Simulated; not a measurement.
# Se4Cu2O10, BLYP: a self-consistent calculation at fixed positions

Program: an electronic-structure code (development build), plane waves with its own PAW datasets. The cell is disordered. It was generated, and needn't be a real material.

## Input

Lengths are in Å, energies in eV and positions fractional. Keys for the starting density, mixing and convergence are left out.

```yaml
crystal:
  lattice:
    - [7.117376, 0.541007, 0.014373]
    - [0.095359, 5.711952, 0.138354]
    - [-0.084072, -0.973856, 5.955142]
  atoms:
    - { symbol: Se, position: [0.609513, 0.38335, 0.162233] }
    - { symbol: Se, position: [0.317387, 0.791234, 0.851261] }
    - { symbol: Se, position: [0.030833, 0.452688, 0.926488] }
    - { symbol: Se, position: [0.135634, 0.095587, 0.543523] }
    - { symbol: Cu, position: [0.495629, 0.909201, 0.303957] }
    - { symbol: Cu, position: [0.728857, 0.180773, 0.678744] }
    - { symbol: O, position: [0.892622, 0.717, 0.652455] }
    - { symbol: O, position: [0.253454, 0.648463, 0.4457] }
    - { symbol: O, position: [0.622443, 0.591687, 0.552762] }
    - { symbol: O, position: [0.899127, 0.576377, 0.311739] }
    - { symbol: O, position: [0.282998, 0.306206, 0.261895] }
    - { symbol: O, position: [0.350872, 0.229817, 0.910402] }
    - { symbol: O, position: [0.394902, 0.392599, 0.625575] }
    - { symbol: O, position: [0.701606, 0.640704, 0.888146] }
    - { symbol: O, position: [0.94125, 0.207366, 0.216212] }
    - { symbol: O, position: [0.7628, 0.97552, 0.038723] }
kpoints:
  mp_grid: { grid: [3, 3, 3], shift: [0.5, 0.5, 0.5] }
magnetization:
  spin_polarized: false
scf:
  occupations: { method: fermi_dirac, width: 0.0535 }
  lower_state_search: "off"
hamiltonian:
  pseudopotentials: { kind: paw }
  xc: blyp
basis:
  ecutwfc: 420
```

## Result

- Free energy: -40839.0239 eV per cell, -2552.4390 eV per atom (its zero depends on the PAW datasets)
- Energy extrapolated to zero smearing: -40838.9637 eV per cell
- Valence electrons: 162
- k-points at the start of the run: 14
- Spin: not polarised

Electrons near each atom are the smooth valence density's integral over a sphere (radii in Å: Se 1.40, Cu 1.40, O 0.95). The spheres may overlap, only waves up to 11 Å⁻¹ are summed, and the values aren't ionic charges.

| Atom | Electrons |
|---|---|
| Se 1 | 14.37 |
| Se 2 | 14.44 |
| Se 3 | 14.38 |
| Se 4 | 14.44 |
| Cu 5 | 17.86 |
| Cu 6 | 17.82 |
| O 7 | 5.20 |
| O 8 | 5.22 |
| O 9 | 5.22 |
| O 10 | 5.20 |
| O 11 | 5.24 |
| O 12 | 5.29 |
| O 13 | 5.24 |
| O 14 | 5.24 |
| O 15 | 5.24 |
| O 16 | 5.23 |

Long-wave Fourier components of the smooth valence density, as its integral over the cell times exp(-iG·r), in electrons:

| h k l | d, Å | Re | Im |
|---|---|---|---|
| 1 0 0 | 7.107 | -13.6 | 4.01 |
| 0 0 1 | 5.977 | -3.18 | 6.23 |
| 0 1 0 | 5.637 | -2.61 | -12.9 |
| 1 1 0 | 4.624 | 0.41 | -14.9 |
| 1 0 -1 | 4.601 | -0.28 | -10.5 |
| 1 0 1 | 4.548 | 3.18 | 19.1 |
| 0 1 -1 | 4.411 | -15.9 | 1.74 |
| 1 -1 0 | 4.235 | -18.8 | 3.94 |
| 1 1 -1 | 3.888 | -0.04 | -10.1 |
| 0 1 1 | 3.848 | -15.4 | -0.39 |
| 1 -1 1 | 3.622 | -12.9 | -1.44 |
| 2 0 0 | 3.553 | -7.43 | -5.12 |
| 1 1 1 | 3.463 | -16.2 | 19.9 |
| 1 -1 -1 | 3.310 | -12.9 | 4.75 |

This state isn't known to be the ground state.
